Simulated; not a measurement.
# Cs2La2F3B, a composed functional: a self-consistent calculation at fixed positions

Program: an electronic-structure code (development build), plane waves with its own PAW datasets. The cell is a crystal's, with a point defect. It was generated, and needn't be a real material.

## Input

Lengths are in Å, energies in eV and positions fractional. Keys for the starting density, mixing and convergence are left out.

```yaml
crystal:
  lattice:
    - [5.888621, 3.402524, 0.003383]
    - [-1.962975, 3.402699, -0.004946]
    - [1.969894, 1.128601, 6.627503]
  atoms:
    - { symbol: Cs, position: [0.990176, 0.031983, 0.997323] }
    - { symbol: Cs, position: [0.494255, 0.525458, 0.998162] }
    - { symbol: La, position: [0.997396, 0.472692, 0.495459] }
    - { symbol: La, position: [0.505891, 0.990971, 0.494203] }
    - { symbol: F, position: [0.260814, 0.515511, 0.702486] }
    - { symbol: F, position: [0.759463, 0.993558, 0.718119] }
    - { symbol: B, position: [0.238398, 0.980602, 0.275793] }
    - { symbol: F, position: [0.724225, 0.503502, 0.279412] }
kpoints:
  mp_grid: { grid: [3, 5, 3], shift: [0.0, 0.5, 0.5] }
magnetization:
  spin_polarized: false
scf:
  occupations: { method: methfessel_paxton, width: 0.0382 }
  lower_state_search: "off"
hamiltonian:
  pseudopotentials: { kind: paw }
  xc: { exchange: b88, correlation: pbe }
basis:
  ecutwfc: 420
```

## Result

- Free energy: -26526.6482 eV per cell, -3315.8310 eV per atom (its zero depends on the PAW datasets)
- Energy extrapolated to zero smearing: -26526.6481 eV per cell
- Valence electrons: 64
- k-points at the start of the run: 23
- Spin: not polarised

Electrons near each atom are the smooth valence density's integral over a sphere (radii in Å: Cs 1.40, La 1.40, F 0.96, B 1.15). The spheres may overlap, only waves up to 11 Å⁻¹ are summed, and the values aren't ionic charges.

| Atom | Electrons |
|---|---|
| Cs 1 | 6.76 |
| Cs 2 | 6.79 |
| La 3 | 8.26 |
| La 4 | 8.23 |
| F 5 | 6.69 |
| F 6 | 6.69 |
| B 7 | 2.53 |
| F 8 | 6.69 |

Long-wave Fourier components of the smooth valence density, as its integral over the cell times exp(-iG·r), in electrons:

| h k l | d, Å | Re | Im |
|---|---|---|---|
| 0 0 1 | 6.626 | -8.34 | 3.19 |
| 1 0 0 | 6.433 | -0.94 | 4.38 |
| 1 0 1 | 5.615 | 3.53 | 0.60 |
| 1 0 -1 | 4.011 | -3.46 | -1.07 |
| 0 1 0 | 3.928 | -3.86 | 0.39 |
| 1 0 2 | 3.434 | -1.60 | -4.19 |
| 0 1 -1 | 3.383 | 1.54 | -4.00 |
| 0 1 1 | 3.375 | 0.68 | 4.18 |
| 1 1 0 | 3.355 | 0.11 | 2.15 |
| 2 0 1 | 3.352 | -1.45 | -3.45 |
| 1 -1 0 | 3.350 | -0.86 | 6.95 |
| 0 0 2 | 3.313 | -0.47 | -1.88 |
| 1 -1 1 | 3.220 | -2.76 | -1.15 |
| 1 1 1 | 3.218 | -2.87 | -1.03 |

This state isn't known to be the ground state.
